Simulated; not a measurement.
# Sn2As2Na2, a composed functional: a self-consistent calculation at fixed positions

Program: an electronic-structure code (development build), plane waves with its own PAW datasets. The cell is a known structure type with other elements put in, at an estimated volume, with no exact symmetry. It was generated, and needn't be a real material.

## Input

Lengths are in Å, energies in eV and positions fractional. Keys for the starting density, mixing and convergence are left out.

```yaml
crystal:
  lattice:
    - [2.0233582, 3.35098075, 0.1062225]
    - [-1.96146018, 3.31524348, -0.00138741]
    - [0.31535126, 0.17737457, 11.4078323]
  atoms:
    - { symbol: Sn, position: [0.959363, 0.006978, 0.372441] }
    - { symbol: Sn, position: [0.031141, 0.043832, 0.854952] }
    - { symbol: As, position: [0.339233, 0.321983, 0.470572] }
    - { symbol: As, position: [0.648206, 0.752912, 0.970185] }
    - { symbol: Na, position: [0.679653, 0.675533, 0.632697] }
    - { symbol: Na, position: [0.362519, 0.358444, 0.146414] }
kpoints:
  mp_grid: { grid: [5, 5, 2], shift: [0.5, 0.0, 0.0] }
magnetization:
  spin_polarized: false
scf:
  occupations: { method: gaussian, width: 0.0747 }
  lower_state_search: "off"
hamiltonian:
  pseudopotentials: { kind: paw }
  xc: { exchange: { b88: 0.12, rpbe: 0.88 }, correlation: pbesol }
basis:
  ecutwfc: 420
```

## Result

- Free energy: -24807.3849 eV per cell, -4134.5642 eV per atom (its zero depends on the PAW datasets)
- Energy extrapolated to zero smearing: -24807.3849 eV per cell
- Valence electrons: 76
- k-points at the start of the run: 26
- Spin: not polarised

Electrons near each atom are the smooth valence density's integral over a sphere (radii in Å: Sn 1.40, As 1.40, Na 1.40). The spheres may overlap, only waves up to 11 Å⁻¹ are summed, and the values aren't ionic charges.

| Atom | Electrons |
|---|---|
| Sn 1 | 12.47 |
| Sn 2 | 12.35 |
| As 3 | 14.39 |
| As 4 | 14.22 |
| Na 5 | 8.27 |
| Na 6 | 8.24 |

Long-wave Fourier components of the smooth valence density, as the integral over the cell of the density times exp(-iG·r), in electrons:

| h k l | d, Å | Re | Im |
|---|---|---|---|
| 0 0 1 | 11.391 | -1.66 | 0.53 |
| 0 0 2 | 5.696 | 18.4 | 17.0 |
| 0 0 3 | 3.797 | -2.62 | -0.93 |
| 1 0 0 | 3.443 | -2.14 | 0.95 |
| 0 1 0 | 3.392 | 5.69 | -0.97 |
| 1 0 1 | 3.354 | -11.2 | 9.63 |
| 1 1 0 | 3.332 | -3.33 | 2.02 |
| 0 1 -1 | 3.278 | 14.2 | 9.10 |
| 1 0 -1 | 3.240 | 6.99 | 5.55 |
| 1 1 1 | 3.224 | 14.5 | -13.6 |
| 0 1 1 | 3.224 | -7.49 | 13.7 |
| 1 1 -1 | 3.172 | -18.5 | -8.07 |
| 1 0 2 | 3.031 | -11.0 | 19.3 |
| 0 1 -2 | 2.954 | -7.86 | -18.8 |

This state isn't known to be the ground state.
